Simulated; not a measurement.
# C4Se4Cu4Br4, a composed functional: a self-consistent calculation at fixed positions

Program: an electronic-structure code (development build), plane waves with its own PAW datasets. The cell is a known structure type with other elements put in, at an estimated volume. It was generated, and needn't be a real material.

## Input

Lengths are in Å, energies in eV and positions fractional. Keys for the starting density, mixing and convergence are left out.

```yaml
crystal:
  lattice:
    - [6.671026, 0.0, 0.0]
    - [0.0, 12.253942, 0.0]
    - [0.0, 0.0, 4.085192]
  atoms:
    - { symbol: C, position: [0.10824, 0.2606, 0.0] }
    - { symbol: C, position: [0.89176, 0.7394, 0.0] }
    - { symbol: C, position: [0.60824, 0.2394, 0.0] }
    - { symbol: C, position: [0.39176, 0.7606, 0.0] }
    - { symbol: Se, position: [0.3394, 0.1118, 0.0] }
    - { symbol: Se, position: [0.6606, 0.8882, 0.0] }
    - { symbol: Se, position: [0.8394, 0.3882, 0.0] }
    - { symbol: Se, position: [0.1606, 0.6118, 0.0] }
    - { symbol: Cu, position: [0.2445, 0.0461, 0.5] }
    - { symbol: Cu, position: [0.7555, 0.9539, 0.5] }
    - { symbol: Cu, position: [0.7445, 0.4539, 0.5] }
    - { symbol: Cu, position: [0.2555, 0.5461, 0.5] }
    - { symbol: Br, position: [0.3545, 0.3767, 0.5] }
    - { symbol: Br, position: [0.6455, 0.6233, 0.5] }
    - { symbol: Br, position: [0.8545, 0.1233, 0.5] }
    - { symbol: Br, position: [0.1455, 0.8767, 0.5] }
kpoints:
  mp_grid: { grid: [3, 2, 5], shift: [0.0, 0.0, 0.5] }
magnetization:
  spin_polarized: false
scf:
  occupations: { method: fermi_dirac }
  lower_state_search: "off"
hamiltonian:
  pseudopotentials: { kind: paw }
  xc:
    exchange: { pbe: { weight: 1.0, kappa: 0.89, mu: 0.15 } }
    correlation: pbe
total_charge: -2
basis:
  ecutwfc: 420
```

## Result

- Free energy: -60051.6725 eV per cell, -3753.2295 eV per atom (its zero depends on the PAW datasets)
- Energy extrapolated to zero smearing: -60051.4646 eV per cell
- Valence electrons: 186
- k-points at the start of the run: 12
- Spin: not polarised

Electrons near each atom are the smooth valence density's integral over a sphere (radii in Å: C 1.06, Se 1.40, Cu 1.40, Br 1.40). The spheres may overlap, only waves up to 11 Å⁻¹ are summed, and the values aren't ionic charges.

| Atom | Electrons |
|---|---|
| C 1 | 3.06 |
| C 2 | 3.06 |
| C 3 | 3.06 |
| C 4 | 3.06 |
| Se 5 | 15.09 |
| Se 6 | 15.09 |
| Se 7 | 15.09 |
| Se 8 | 15.09 |
| Cu 9 | 18.93 |
| Cu 10 | 18.93 |
| Cu 11 | 18.93 |
| Cu 12 | 18.93 |
| Br 13 | 6.16 |
| Br 14 | 6.16 |
| Br 15 | 6.16 |
| Br 16 | 6.16 |

Long-wave Fourier components of the smooth valence density, as its integral over the cell times exp(-iG·r), in electrons:

| h k l | d, Å | Re | Im |
|---|---|---|---|
| 0 2 0 | 6.127 | 55.3 | 0.00 |
| 1 1 0 | 5.859 | -11.9 | 0.00 |
| 1 -1 0 | 5.859 | -11.9 | 0.00 |
| 1 2 0 | 4.513 | -64.6 | 0.00 |
| 1 -2 0 | 4.513 | 64.6 | 0.00 |
| 0 0 1 | 4.085 | -19.8 | 0.00 |
| 1 3 0 | 3.483 | 9.80 | 0.00 |
| 1 -3 0 | 3.483 | 9.80 | 0.00 |
| 0 2 1 | 3.399 | -53.5 | 0.00 |
| 0 2 -1 | 3.399 | -53.5 | 0.00 |
| 1 1 1 | 3.351 | -27.2 | 0.00 |
| 1 1 -1 | 3.351 | -27.2 | 0.00 |
| 1 -1 1 | 3.351 | -27.2 | 0.00 |
| 1 -1 -1 | 3.351 | -27.2 | 0.00 |

This state isn't known to be the ground state.
